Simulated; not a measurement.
# Ce2Si2Ir2, PBE: a self-consistent calculation at fixed positions

Program: an electronic-structure code (development build), plane waves with its own PAW datasets. The cell is a known structure type with other elements put in, then strained and with its atoms displaced. It was generated, and needn't be a real material.

## Input

Lengths are in Å, energies in eV and positions fractional. Keys for the starting density, mixing and convergence are left out.

```yaml
crystal:
  lattice:
    - [4.188665, 0.005532, -0.011502]
    - [0.005532, 4.17276, 0.001369]
    - [-0.019202, 0.002286, 6.957874]
  atoms:
    - { symbol: Ce, position: [0.254727, 0.260266, 0.663152] }
    - { symbol: Ce, position: [0.748139, 0.713566, 0.329372] }
    - { symbol: Si, position: [0.250115, 0.263694, 0.185924] }
    - { symbol: Si, position: [0.7348, 0.760309, 0.82568] }
    - { symbol: Ir, position: [0.757183, 0.237531, 0.011642] }
    - { symbol: Ir, position: [0.242636, 0.748418, 0.998066] }
kpoints:
  mp_grid: { grid: [4, 4, 3], shift: [0.5, 0.5, 0.5] }
magnetization:
  spin_polarized: false
scf:
  occupations: { method: fermi_dirac, width: 0.0523 }
  lower_state_search: "off"
hamiltonian:
  pseudopotentials: { kind: paw }
  xc: pbe
basis:
  ecutwfc: 420
```

## Result

- Free energy: -38298.1976 eV per cell, -6383.0329 eV per atom (its zero depends on the PAW datasets)
- Energy extrapolated to zero smearing: -38298.1136 eV per cell
- Valence electrons: 66
- k-points at the start of the run: 24
- Spin: not polarised

Electrons near each atom are the smooth valence density's integral over a sphere (radii in Å: Ce 1.40, Si 1.40, Ir 1.40). The spheres may overlap, only waves up to 11 Å⁻¹ are summed, and the values aren't ionic charges.

| Atom | Electrons |
|---|---|
| Ce 1 | 9.35 |
| Ce 2 | 9.40 |
| Si 3 | 3.87 |
| Si 4 | 3.85 |
| Ir 5 | 16.24 |
| Ir 6 | 16.23 |

Long-wave Fourier components of the smooth valence density, as its integral over the cell times exp(-iG·r), in electrons:

| h k l | d, Å | Re | Im |
|---|---|---|---|
| 0 0 1 | 6.958 | 23.4 | -1.27 |
| 1 0 0 | 4.189 | 0.66 | -0.01 |
| 0 1 0 | 4.173 | -1.25 | -0.12 |
| 1 0 -1 | 3.597 | -7.20 | 0.60 |
| 1 0 1 | 3.580 | 9.42 | 0.05 |
| 0 1 1 | 3.580 | 7.78 | 1.53 |
| 0 1 -1 | 3.578 | -4.52 | -0.55 |
| 0 0 2 | 3.479 | 14.4 | -1.48 |
| 1 1 0 | 2.960 | 8.89 | 0.32 |
| 1 -1 0 | 2.952 | -8.80 | 0.36 |
| 1 1 -1 | 2.727 | 22.0 | 1.59 |
| 1 -1 -1 | 2.722 | -20.2 | 0.70 |
| 1 1 1 | 2.720 | 20.0 | 0.55 |
| 1 -1 1 | 2.713 | -21.7 | 1.69 |

This state isn't known to be the ground state.
